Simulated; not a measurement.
# Pb2Nb6, r2SCAN: a self-consistent calculation at fixed positions

Program: an electronic-structure code (development build), plane waves with its own PAW datasets. The cell is a known structure type with other elements put in, at an estimated volume. It was generated, and needn't be a real material.

## Input

Lengths are in Å, energies in eV and positions fractional. Keys for the starting density, mixing and convergence are left out.

```yaml
crystal:
  lattice:
    - [5.144758, 0.0, 0.0]
    - [0.0, 5.144758, 0.0]
    - [0.0, 0.0, 5.144758]
  atoms:
    - { symbol: Pb, position: [0.0, 0.0, 0.0] }
    - { symbol: Pb, position: [0.5, 0.5, 0.5] }
    - { symbol: Nb, position: [0.25, 0.0, 0.5] }
    - { symbol: Nb, position: [0.5, 0.75, 0.0] }
    - { symbol: Nb, position: [0.75, 0.0, 0.5] }
    - { symbol: Nb, position: [0.5, 0.25, 0.0] }
    - { symbol: Nb, position: [0.0, 0.5, 0.75] }
    - { symbol: Nb, position: [0.0, 0.5, 0.25] }
kpoints:
  mp_grid: { grid: [4, 4, 4], shift: [0.0, 0.0, 0.0] }
magnetization:
  spin_polarized: false
scf:
  occupations: { method: fermi_dirac }
  lower_state_search: "off"
hamiltonian:
  pseudopotentials: { kind: paw }
  xc: r2scan
basis:
  ecutwfc: 500
```

## Result

- Free energy: -51222.2681 eV per cell, -6402.7835 eV per atom (its zero depends on the PAW datasets)
- Energy extrapolated to zero smearing: -51222.1433 eV per cell
- Valence electrons: 106
- k-points at the start of the run: 10
- Spin: not polarised

Electrons near each atom are the smooth valence density's integral over a sphere (radii in Å: Pb 1.40, Nb 1.40). The spheres may overlap, only waves up to 11 Å⁻¹ are summed, and the values aren't ionic charges.

| Atom | Electrons |
|---|---|
| Pb 1 | 12.63 |
| Pb 2 | 12.63 |
| Nb 3 | 11.65 |
| Nb 4 | 11.65 |
| Nb 5 | 11.65 |
| Nb 6 | 11.65 |
| Nb 7 | 11.65 |
| Nb 8 | 11.65 |

Long-wave Fourier components of the smooth valence density, as its integral over the cell times exp(-iG·r), in electrons:

| h k l | d, Å | Re | Im |
|---|---|---|---|
| 0 1 1 | 3.638 | 1.40 | 0.00 |
| 0 1 -1 | 3.638 | 1.40 | 0.00 |
| 1 0 1 | 3.638 | 1.40 | 0.00 |
| 1 0 -1 | 3.638 | 1.40 | 0.00 |
| 1 1 0 | 3.638 | 1.40 | 0.00 |
| 1 -1 0 | 3.638 | 1.40 | 0.00 |
| 0 0 2 | 2.572 | 23.8 | 0.00 |
| 0 2 0 | 2.572 | 23.8 | 0.00 |
| 2 0 0 | 2.572 | 23.8 | 0.00 |
| 0 1 2 | 2.301 | 18.8 | 0.00 |
| 0 1 -2 | 2.301 | 18.8 | 0.00 |
| 0 2 1 | 2.301 | -18.8 | 0.00 |
| 0 2 -1 | 2.301 | -18.8 | 0.00 |
| 1 0 2 | 2.301 | -18.8 | 0.00 |

This state isn't known to be the ground state.
